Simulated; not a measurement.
# O6Ba2Re, r2SCAN: a self-consistent calculation at fixed positions

Program: an electronic-structure code (development build), plane waves with its own PAW datasets. The cell is a crystal's, with a point defect. It was generated, and needn't be a real material.

## Input

Lengths are in Å, energies in eV and positions fractional. Keys for the starting density, mixing and convergence are left out.

```yaml
crystal:
  lattice:
    - [0.09567, 4.306526, 4.233106]
    - [4.169627, 0.089726, 4.23905]
    - [4.255564, 4.398407, 0.003789]
  atoms:
    - { symbol: O, position: [0.765166, 0.241539, 0.252908] }
    - { symbol: O, position: [0.22709, 0.757089, 0.261917] }
    - { symbol: O, position: [0.256002, 0.728105, 0.751907] }
    - { symbol: O, position: [0.749343, 0.242632, 0.768765] }
    - { symbol: O, position: [0.248714, 0.267466, 0.742145] }
    - { symbol: O, position: [0.767337, 0.736975, 0.24375] }
    - { symbol: Ba, position: [0.268405, 0.236755, 0.255775] }
    - { symbol: Ba, position: [0.739539, 0.747246, 0.771189] }
    - { symbol: Re, position: [0.007016, 0.01141, 0.976881] }
kpoints:
  mp_grid: { grid: [4, 4, 4], shift: [0.5, 0.0, 0.5] }
magnetization:
  spin_polarized: false
scf:
  occupations: { method: fermi_dirac }
  lower_state_search: "off"
hamiltonian:
  pseudopotentials: { kind: paw }
  xc: r2scan
total_charge: 1
basis:
  ecutwfc: 500
```

## Result

- Free energy: -26227.2251 eV per cell, -2914.1361 eV per atom (its zero depends on the PAW datasets)
- Energy extrapolated to zero smearing: -26227.0593 eV per cell
- Valence electrons: 70
- k-points at the start of the run: 32
- Spin: not polarised

Electrons near each atom are the smooth valence density's integral over a sphere (radii in Å: O 0.95, Ba 1.40, Re 1.40). The spheres may overlap, only waves up to 11 Å⁻¹ are summed, and the values aren't ionic charges.

| Atom | Electrons |
|---|---|
| O 1 | 5.41 |
| O 2 | 5.40 |
| O 3 | 5.41 |
| O 4 | 5.49 |
| O 5 | 5.42 |
| O 6 | 5.40 |
| Ba 7 | 7.27 |
| Ba 8 | 7.27 |
| Re 9 | 13.27 |

Long-wave Fourier components of the smooth valence density, as its integral over the cell times exp(-iG·r), in electrons:

| h k l | d, Å | Re | Im |
|---|---|---|---|
| 1 1 1 | 4.962 | 10.7 | 0.32 |
| 0 0 1 | 4.955 | 11.9 | 1.58 |
| 0 1 0 | 4.823 | 10.5 | -0.81 |
| 1 0 0 | 4.814 | 11.7 | -0.46 |
| 1 0 1 | 4.305 | 9.88 | 1.61 |
| 1 1 0 | 4.234 | 9.81 | 0.27 |
| 0 1 1 | 4.162 | 9.91 | -0.38 |
| 1 1 2 | 3.058 | 6.17 | 1.70 |
| 0 1 -1 | 3.019 | 5.85 | -0.18 |
| 2 1 1 | 3.018 | 5.99 | -1.00 |
| 1 2 1 | 2.972 | 6.00 | -1.24 |
| 1 0 -1 | 2.965 | 5.51 | 1.69 |
| 1 -1 0 | 2.930 | 5.59 | 0.18 |
| 2 1 2 | 2.615 | 4.72 | 1.04 |

This state isn't known to be the ground state.
